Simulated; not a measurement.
# Ca8In4, r2SCAN: a self-consistent calculation at fixed positions

Program: an electronic-structure code (development build), plane waves with its own PAW datasets. The cell matches entry 7222694 of the Crystallography Open Database, at 1.050 times its volume per atom.

## Input

Lengths are in Å, energies in eV and positions fractional. Keys for the starting density, mixing and convergence are left out.

```yaml
crystal:
  lattice:
    - [7.393566, 0.0, 0.0]
    - [0.0, 5.45884, 0.0]
    - [0.0, 0.0, 10.152815]
  atoms:
    - { symbol: Ca, position: [0.03433, 0.25, 0.70169] }
    - { symbol: Ca, position: [0.46567, 0.75, 0.20169] }
    - { symbol: Ca, position: [0.53433, 0.25, 0.79831] }
    - { symbol: Ca, position: [0.96567, 0.75, 0.29831] }
    - { symbol: In, position: [0.22444, 0.25, 0.38657] }
    - { symbol: In, position: [0.27556, 0.75, 0.88657] }
    - { symbol: In, position: [0.72444, 0.25, 0.11343] }
    - { symbol: In, position: [0.77556, 0.75, 0.61343] }
    - { symbol: Ca, position: [0.1739, 0.25, 0.06482] }
    - { symbol: Ca, position: [0.3261, 0.75, 0.56482] }
    - { symbol: Ca, position: [0.6739, 0.25, 0.43518] }
    - { symbol: Ca, position: [0.8261, 0.75, 0.93518] }
kpoints:
  mp_grid: { grid: [3, 4, 2], shift: [0.5, 0.5, 0.0] }
magnetization:
  spin_polarized: false
scf:
  occupations: { method: fermi_dirac }
  lower_state_search: "off"
hamiltonian:
  pseudopotentials: { kind: paw }
  xc: r2scan
basis:
  ecutwfc: 500
```

## Result

- Free energy: -37026.3085 eV per cell, -3085.5257 eV per atom (its zero depends on the PAW datasets)
- Energy extrapolated to zero smearing: -37026.1670 eV per cell
- Valence electrons: 132
- k-points at the start of the run: 8
- Spin: not polarised

Electrons near each atom are the smooth valence density's integral over a sphere (radii in Å: Ca 1.40, In 1.40). The spheres may overlap, only waves up to 11 Å⁻¹ are summed, and the values aren't ionic charges.

| Atom | Electrons |
|---|---|
| Ca 1 | 8.32 |
| Ca 2 | 8.32 |
| Ca 3 | 8.32 |
| Ca 4 | 8.32 |
| In 5 | 11.45 |
| In 6 | 11.45 |
| In 7 | 11.45 |
| In 8 | 11.45 |
| Ca 9 | 8.35 |
| Ca 10 | 8.35 |
| Ca 11 | 8.35 |
| Ca 12 | 8.35 |

Long-wave Fourier components of the smooth valence density, as its integral over the cell times exp(-iG·r), in electrons:

| h k l | d, Å | Re | Im |
|---|---|---|---|
| 1 0 1 | 5.977 | -1.12 | 0.00 |
| 1 0 -1 | 5.977 | -1.12 | 0.00 |
| 0 0 2 | 5.076 | 1.98 | 0.00 |
| 0 1 1 | 4.808 | -10.3 | 0.00 |
| 0 1 -1 | 4.808 | 10.3 | 0.00 |
| 1 0 2 | 4.185 | 16.5 | 0.00 |
| 1 0 -2 | 4.185 | -16.5 | 0.00 |
| 1 1 1 | 4.031 | 7.72 | 0.00 |
| 1 1 -1 | 4.031 | 7.72 | 0.00 |
| 1 -1 1 | 4.031 | -7.72 | 0.00 |
| 1 -1 -1 | 4.031 | -7.72 | 0.00 |
| 2 0 0 | 3.697 | -25.5 | 0.00 |
| 2 0 1 | 3.474 | -5.24 | 0.00 |
| 2 0 -1 | 3.474 | 5.24 | 0.00 |

This state isn't known to be the ground state.
